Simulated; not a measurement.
# Ni4S4Sb4, PBE: a self-consistent calculation at fixed positions

Program: an electronic-structure code (development build), plane waves with its own PAW datasets. The cell matches entry 5910017 of the Crystallography Open Database, at 0.997 times its volume per atom.

## Input

Lengths are in Å, energies in eV and positions fractional. Keys for the starting density, mixing and convergence are left out.

```yaml
crystal:
  lattice:
    - [5.90304089, 0.0, 0.0]
    - [0.0, 5.90304089, 0.0]
    - [0.0, 0.0, 5.90304089]
  atoms:
    - { symbol: Ni, position: [0.976, 0.976, 0.976] }
    - { symbol: Ni, position: [0.524, 0.024, 0.476] }
    - { symbol: Ni, position: [0.476, 0.524, 0.024] }
    - { symbol: Ni, position: [0.024, 0.476, 0.524] }
    - { symbol: S, position: [0.39, 0.39, 0.39] }
    - { symbol: S, position: [0.11, 0.61, 0.89] }
    - { symbol: S, position: [0.89, 0.11, 0.61] }
    - { symbol: S, position: [0.61, 0.89, 0.11] }
    - { symbol: Sb, position: [0.625, 0.625, 0.625] }
    - { symbol: Sb, position: [0.875, 0.375, 0.125] }
    - { symbol: Sb, position: [0.125, 0.875, 0.375] }
    - { symbol: Sb, position: [0.375, 0.125, 0.875] }
kpoints:
  mp_grid: { grid: [3, 3, 3], shift: [0.0, 0.0, 0.0] }
magnetization:
  spin_polarized: true
scf:
  occupations: { method: tetrahedron }
hamiltonian:
  pseudopotentials: { kind: paw }
  xc: pbe
basis:
  ecutwfc: 420
```

## Result

- Free energy: -52908.3550 eV per cell, -4409.0296 eV per atom (its zero depends on the PAW datasets)
- Valence electrons: 156
- k-points at the start of the run: 4
- Spin: collinear, with every site's spin moment under 0.01 μB

Electrons near each atom are the smooth valence density's integral over a sphere (radii in Å: Ni 1.38, S 1.32, Sb 1.40). The spheres may overlap, only waves up to 11 Å⁻¹ are summed, and the values aren't ionic charges.

| Atom | Electrons |
|---|---|
| Ni 1 | 17.89 |
| Ni 2 | 17.89 |
| Ni 3 | 17.89 |
| Ni 4 | 17.89 |
| S 5 | 5.49 |
| S 6 | 5.49 |
| S 7 | 5.49 |
| S 8 | 5.49 |
| Sb 9 | 13.19 |
| Sb 10 | 13.19 |
| Sb 11 | 13.19 |
| Sb 12 | 13.19 |

Long-wave Fourier components of the smooth valence density, as its integral over the cell times exp(-iG·r), in electrons:

| h k l | d, Å | Re | Im |
|---|---|---|---|
| 0 1 1 | 4.174 | 0.00 | -5.30 |
| 0 1 -1 | 4.174 | 0.00 | -5.30 |
| 1 0 1 | 4.174 | 0.00 | -5.30 |
| 1 0 -1 | 4.174 | 0.00 | 5.30 |
| 1 1 0 | 4.174 | 0.00 | -5.30 |
| 1 -1 0 | 4.174 | 0.00 | -5.30 |
| 1 1 1 | 3.408 | 36.3 | -10.7 |
| 1 1 -1 | 3.408 | 36.3 | 10.7 |
| 1 -1 1 | 3.408 | 36.3 | 10.7 |
| 1 -1 -1 | 3.408 | 36.3 | -10.7 |
| 0 0 2 | 2.951 | 53.6 | 0.00 |
| 0 2 0 | 2.951 | 53.6 | 0.00 |
| 2 0 0 | 2.951 | 53.6 | 0.00 |
| 0 1 2 | 2.640 | 0.00 | 31.0 |

This state isn't known to be the ground state.
